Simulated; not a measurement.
# TlCs2F6Bi, PBEsol: a self-consistent calculation at fixed positions

Program: an electronic-structure code (development build), plane waves with its own PAW datasets. The cell is strained, with displaced atoms. It was generated, and needn't be a real material.

## Input

Lengths are in Å, energies in eV and positions fractional. Keys for the starting density, mixing and convergence are left out.

```yaml
crystal:
  lattice:
    - [0.006539, 4.890041, 4.89173]
    - [4.905143, 0.000489, 4.89778]
    - [4.900345, 4.891293, 0.005287]
  atoms:
    - { symbol: Tl, position: [0.501867, 0.501153, 0.500544] }
    - { symbol: Cs, position: [0.25017, 0.246663, 0.253171] }
    - { symbol: Cs, position: [0.750386, 0.7503, 0.7515] }
    - { symbol: F, position: [0.760374, 0.23257, 0.228748] }
    - { symbol: F, position: [0.221205, 0.767626, 0.237164] }
    - { symbol: F, position: [0.23716, 0.754908, 0.770143] }
    - { symbol: F, position: [0.776018, 0.229564, 0.769517] }
    - { symbol: F, position: [0.236184, 0.226343, 0.778737] }
    - { symbol: F, position: [0.764777, 0.768842, 0.234869] }
    - { symbol: Bi, position: [0.996494, 0.00502, 0.001677] }
kpoints:
  mp_grid: { grid: [3, 3, 3], shift: [0.5, 0.5, 0.0] }
magnetization:
  spin_polarized: false
scf:
  occupations: { method: fermi_dirac }
  lower_state_search: "off"
hamiltonian:
  pseudopotentials: { kind: paw }
  xc: pbesol
basis:
  ecutwfc: 420
```

## Result

- Free energy: -39519.2583 eV per cell, -3951.9258 eV per atom (its zero depends on the PAW datasets)
- Energy extrapolated to zero smearing: -39519.2583 eV per cell
- Valence electrons: 88
- k-points at the start of the run: 14
- Spin: not polarised

Electrons near each atom are the smooth valence density's integral over a sphere (radii in Å: Tl 1.40, Cs 1.40, F 0.96, Bi 1.40). The spheres may overlap, only waves up to 11 Å⁻¹ are summed, and the values aren't ionic charges.

| Atom | Electrons |
|---|---|
| Tl 1 | 11.17 |
| Cs 2 | 6.67 |
| Cs 3 | 6.67 |
| F 4 | 6.66 |
| F 5 | 6.66 |
| F 6 | 6.64 |
| F 7 | 6.67 |
| F 8 | 6.66 |
| F 9 | 6.65 |
| Bi 10 | 12.66 |

Long-wave Fourier components of the smooth valence density, as its integral over the cell times exp(-iG·r), in electrons:

| h k l | d, Å | Re | Im |
|---|---|---|---|
| 1 1 1 | 5.656 | 6.13 | 0.06 |
| 0 1 0 | 5.655 | 5.76 | -0.18 |
| 0 0 1 | 5.648 | 6.18 | -0.18 |
| 1 0 0 | 5.646 | 5.78 | 0.38 |
| 0 1 1 | 4.899 | 23.0 | -1.56 |
| 1 1 0 | 4.892 | 23.1 | 0.32 |
| 1 0 1 | 4.890 | 23.2 | -0.14 |
| 1 2 1 | 3.466 | 13.3 | -1.45 |
| 1 1 2 | 3.462 | 13.5 | -1.83 |
| 1 -1 0 | 3.461 | 13.3 | 0.48 |
| 0 1 -1 | 3.459 | 13.4 | -0.60 |
| 2 1 1 | 3.458 | 13.5 | 0.70 |
| 1 0 -1 | 3.458 | 13.2 | 0.14 |
| 1 2 2 | 2.956 | -0.19 | -0.68 |

This state isn't known to be the ground state.
